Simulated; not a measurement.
# Ga2Ge2Li2, HSE06: a self-consistent calculation at fixed positions

Program: an electronic-structure code (development build), plane waves with its own PAW datasets. The cell is strained, with displaced atoms. It was generated, and needn't be a real material.

## Input

Lengths are in Å, energies in eV and positions fractional. Keys for the starting density, mixing and convergence are left out.

```yaml
crystal:
  lattice:
    - [4.170656, 0.000848, 0.001546]
    - [-2.084594, 3.593498, -0.001776]
    - [0.002512, -0.001882, 6.685086]
  atoms:
    - { symbol: Ga, position: [0.371641, 0.650844, 0.040251] }
    - { symbol: Ga, position: [0.614478, 0.37538, 0.551394] }
    - { symbol: Ge, position: [0.308403, 0.57239, 0.476256] }
    - { symbol: Ge, position: [0.632191, 0.342057, 0.913074] }
    - { symbol: Li, position: [0.017473, 0.031179, 0.251948] }
    - { symbol: Li, position: [0.016332, 0.95336, 0.762187] }
kpoints:
  mp_grid: { grid: [3, 3, 2], shift: [0, 0, 0] }
magnetization:
  spin_polarized: false
scf:
  occupations: { method: fermi_dirac }
hamiltonian:
  pseudopotentials: { kind: paw }
  xc: hse06
basis:
  ecutwfc: 420
```

## Result

The hybrid ran on the mesh above. Its free energy and density were then corrected to a 5×5×3 mesh, by adding the change that a PBE run showed between the two meshes.

- Free energy: -16566.1395 eV per cell, -2761.0233 eV per atom (its zero depends on the PAW datasets)
- Valence electrons: 60
- k-points at the start of the run: 10
- Spin: not polarised

Electrons near each atom are the smooth valence density's integral over a sphere (radii in Å: Ga 1.40, Ge 1.40, Li 1.40). The spheres may overlap, only waves up to 11 Å⁻¹ are summed, and the values aren't ionic charges.

| Atom | Electrons |
|---|---|
| Ga 1 | 12.15 |
| Ga 2 | 12.80 |
| Ge 3 | 13.54 |
| Ge 4 | 13.28 |
| Li 5 | 2.71 |
| Li 6 | 2.97 |

Long-wave Fourier components of the smooth valence density, as the integral over the cell of the density times exp(-iG·r), in electrons:

| h k l | d, Å | Re | Im |
|---|---|---|---|
| 0 0 1 | 6.685 | -1.33 | 5.55 |
| 1 0 0 | 3.608 | -21.4 | -3.18 |
| 1 -1 0 | 3.607 | -0.82 | -0.48 |
| 0 1 0 | 3.594 | -24.4 | -3.01 |
| 0 0 2 | 3.342 | 26.8 | 2.12 |
| 1 0 1 | 3.176 | -10.6 | -0.41 |
| 1 -1 1 | 3.175 | 9.29 | -1.16 |
| 1 0 -1 | 3.175 | 7.22 | 6.76 |
| 1 -1 -1 | 3.173 | -16.2 | 0.15 |
| 0 1 -1 | 3.166 | -2.72 | 4.40 |
| 0 1 1 | 3.165 | 13.4 | -0.13 |
| 1 -1 2 | 2.453 | -1.56 | 3.92 |
| 1 0 2 | 2.453 | -21.3 | -4.52 |
| 1 0 -2 | 2.452 | -15.6 | -5.86 |

This state isn't known to be the ground state.
